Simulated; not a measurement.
# Re4Lu4Pb2, r2SCAN: a self-consistent calculation at fixed positions

Program: an electronic-structure code (development build), plane waves with its own PAW datasets. The cell is a known structure type with other elements put in, at an estimated volume. It was generated, and needn't be a real material.

## Input

Lengths are in Å, energies in eV and positions fractional. Keys for the starting density, mixing and convergence are left out.

```yaml
crystal:
  lattice:
    - [7.773033, 0.0, 0.0]
    - [0.0, 7.773033, 0.0]
    - [0.0, 0.0, 3.596935]
  atoms:
    - { symbol: Re, position: [0.3717, 0.8717, 0.0] }
    - { symbol: Re, position: [0.1283, 0.3717, 0.0] }
    - { symbol: Re, position: [0.6283, 0.1283, 0.0] }
    - { symbol: Re, position: [0.8717, 0.6283, 0.0] }
    - { symbol: Lu, position: [0.1684, 0.6684, 0.5] }
    - { symbol: Lu, position: [0.3316, 0.1684, 0.5] }
    - { symbol: Lu, position: [0.8316, 0.3316, 0.5] }
    - { symbol: Lu, position: [0.6684, 0.8316, 0.5] }
    - { symbol: Pb, position: [0.0, 0.0, 0.0] }
    - { symbol: Pb, position: [0.5, 0.5, 0.0] }
kpoints:
  mp_grid: { grid: [3, 3, 5], shift: [0.5, 0.5, 0.0] }
magnetization:
  spin_polarized: false
scf:
  occupations: { method: fermi_dirac }
  lower_state_search: "off"
hamiltonian:
  pseudopotentials: { kind: paw }
  xc: r2scan
basis:
  ecutwfc: 500
```

## Result

- Free energy: -126335.6418 eV per cell, -12633.5642 eV per atom (its zero depends on the PAW datasets)
- Energy extrapolated to zero smearing: -126335.4312 eV per cell
- Valence electrons: 188
- k-points at the start of the run: 9
- Spin: not polarised

Electrons near each atom are the smooth valence density's integral over a sphere (radii in Å: Re 1.40, Lu 1.40, Pb 1.40). The spheres may overlap, only waves up to 11 Å⁻¹ are summed, and the values aren't ionic charges.

| Atom | Electrons |
|---|---|
| Re 1 | 13.59 |
| Re 2 | 13.59 |
| Re 3 | 13.59 |
| Re 4 | 13.59 |
| Lu 5 | 23.06 |
| Lu 6 | 23.06 |
| Lu 7 | 23.06 |
| Lu 8 | 23.06 |
| Pb 9 | 12.09 |
| Pb 10 | 12.09 |

Long-wave Fourier components of the smooth valence density, as its integral over the cell times exp(-iG·r), in electrons:

| h k l | d, Å | Re | Im |
|---|---|---|---|
| 1 1 0 | 5.496 | -22.4 | 0.00 |
| 1 -1 0 | 5.496 | -22.4 | 0.00 |
| 0 2 0 | 3.886 | -23.6 | 0.00 |
| 2 0 0 | 3.886 | -23.6 | 0.00 |
| 0 0 1 | 3.597 | -18.8 | 0.00 |
| 1 2 0 | 3.476 | -27.9 | 0.00 |
| 1 -2 0 | 3.476 | 27.9 | 0.00 |
| 2 1 0 | 3.476 | 27.9 | 0.00 |
| 2 -1 0 | 3.476 | -27.9 | 0.00 |
| 1 1 1 | 3.010 | 15.9 | 0.00 |
| 1 1 -1 | 3.010 | 15.9 | 0.00 |
| 1 -1 1 | 3.010 | 15.9 | 0.00 |
| 1 -1 -1 | 3.010 | 15.9 | 0.00 |
| 2 2 0 | 2.748 | 31.2 | 0.00 |

This state isn't known to be the ground state.
